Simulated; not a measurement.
# Na4Zn2Te2O8, r2SCAN: a self-consistent calculation at fixed positions

Program: an electronic-structure code (development build), plane waves with its own PAW datasets. The cell is a known structure type with other elements put in, then strained and with its atoms displaced. It was generated, and needn't be a real material.

## Input

Lengths are in Å, energies in eV and positions fractional. Keys for the starting density, mixing and convergence are left out.

```yaml
crystal:
  lattice:
    - [7.538279, 0.006916, 0.029685]
    - [0.005363, 5.772326, 0.042492]
    - [0.012258, 0.040648, 5.642136]
  atoms:
    - { symbol: Na, position: [0.732023, 0.70419, 0.001905] }
    - { symbol: Na, position: [0.251794, 0.306759, 0.491774] }
    - { symbol: Na, position: [0.500428, 0.175031, 0.987064] }
    - { symbol: Na, position: [0.008949, 0.831681, 0.500667] }
    - { symbol: Zn, position: [0.999032, 0.198388, 0.000608] }
    - { symbol: Zn, position: [0.506896, 0.811556, 0.499204] }
    - { symbol: Te, position: [0.252447, 0.677186, 0.003723] }
    - { symbol: Te, position: [0.74287, 0.306844, 0.505307] }
    - { symbol: O, position: [0.729965, 0.611077, 0.436487] }
    - { symbol: O, position: [0.220063, 0.401501, 0.94367] }
    - { symbol: O, position: [0.560064, 0.151458, 0.437075] }
    - { symbol: O, position: [0.064358, 0.840072, 0.926267] }
    - { symbol: O, position: [0.933913, 0.213762, 0.357326] }
    - { symbol: O, position: [0.42814, 0.771931, 0.851664] }
    - { symbol: O, position: [0.280902, 0.688458, 0.304678] }
    - { symbol: O, position: [0.781051, 0.313137, 0.813572] }
kpoints:
  mp_grid: { grid: [3, 3, 3], shift: [0.0, 0.5, 0.0] }
magnetization:
  spin_polarized: false
scf:
  occupations: { method: fermi_dirac }
  lower_state_search: "off"
hamiltonian:
  pseudopotentials: { kind: paw }
  xc: r2scan
basis:
  ecutwfc: 500
```

## Result

- Free energy: -31135.8816 eV per cell, -1945.9926 eV per atom (its zero depends on the PAW datasets)
- Energy extrapolated to zero smearing: -31135.8746 eV per cell
- Valence electrons: 140
- k-points at the start of the run: 14
- Spin: not polarised

Electrons near each atom are the smooth valence density's integral over a sphere (radii in Å: Na 1.40, Zn 1.40, Te 1.40, O 0.95). The spheres may overlap, only waves up to 11 Å⁻¹ are summed, and the values aren't ionic charges.

| Atom | Electrons |
|---|---|
| Na 1 | 8.24 |
| Na 2 | 8.24 |
| Na 3 | 8.28 |
| Na 4 | 8.30 |
| Zn 5 | 11.29 |
| Zn 6 | 11.34 |
| Te 7 | 17.13 |
| Te 8 | 16.38 |
| O 9 | 5.83 |
| O 10 | 6.00 |
| O 11 | 5.93 |
| O 12 | 5.84 |
| O 13 | 5.87 |
| O 14 | 5.98 |
| O 15 | 5.90 |
| O 16 | 5.85 |

Long-wave Fourier components of the smooth valence density, as its integral over the cell times exp(-iG·r), in electrons:

| h k l | d, Å | Re | Im |
|---|---|---|---|
| 1 0 0 | 7.538 | -1.47 | -0.22 |
| 0 1 0 | 5.772 | -5.47 | -0.06 |
| 0 0 1 | 5.642 | 0.03 | 0.30 |
| 1 1 0 | 4.587 | 19.1 | -8.07 |
| 1 -1 0 | 4.579 | -18.7 | 11.9 |
| 1 0 1 | 4.530 | 8.10 | -22.9 |
| 1 0 -1 | 4.504 | 11.4 | -19.6 |
| 0 1 1 | 4.064 | -1.96 | 8.64 |
| 0 1 -1 | 4.005 | -2.87 | 8.09 |
| 2 0 0 | 3.769 | -8.06 | -2.30 |
| 1 1 1 | 3.586 | 3.82 | 6.21 |
| 1 -1 -1 | 3.569 | -1.48 | 10.4 |
| 1 -1 1 | 3.542 | 5.01 | 7.22 |
| 1 1 -1 | 3.533 | 0.57 | 5.12 |

This state isn't known to be the ground state.
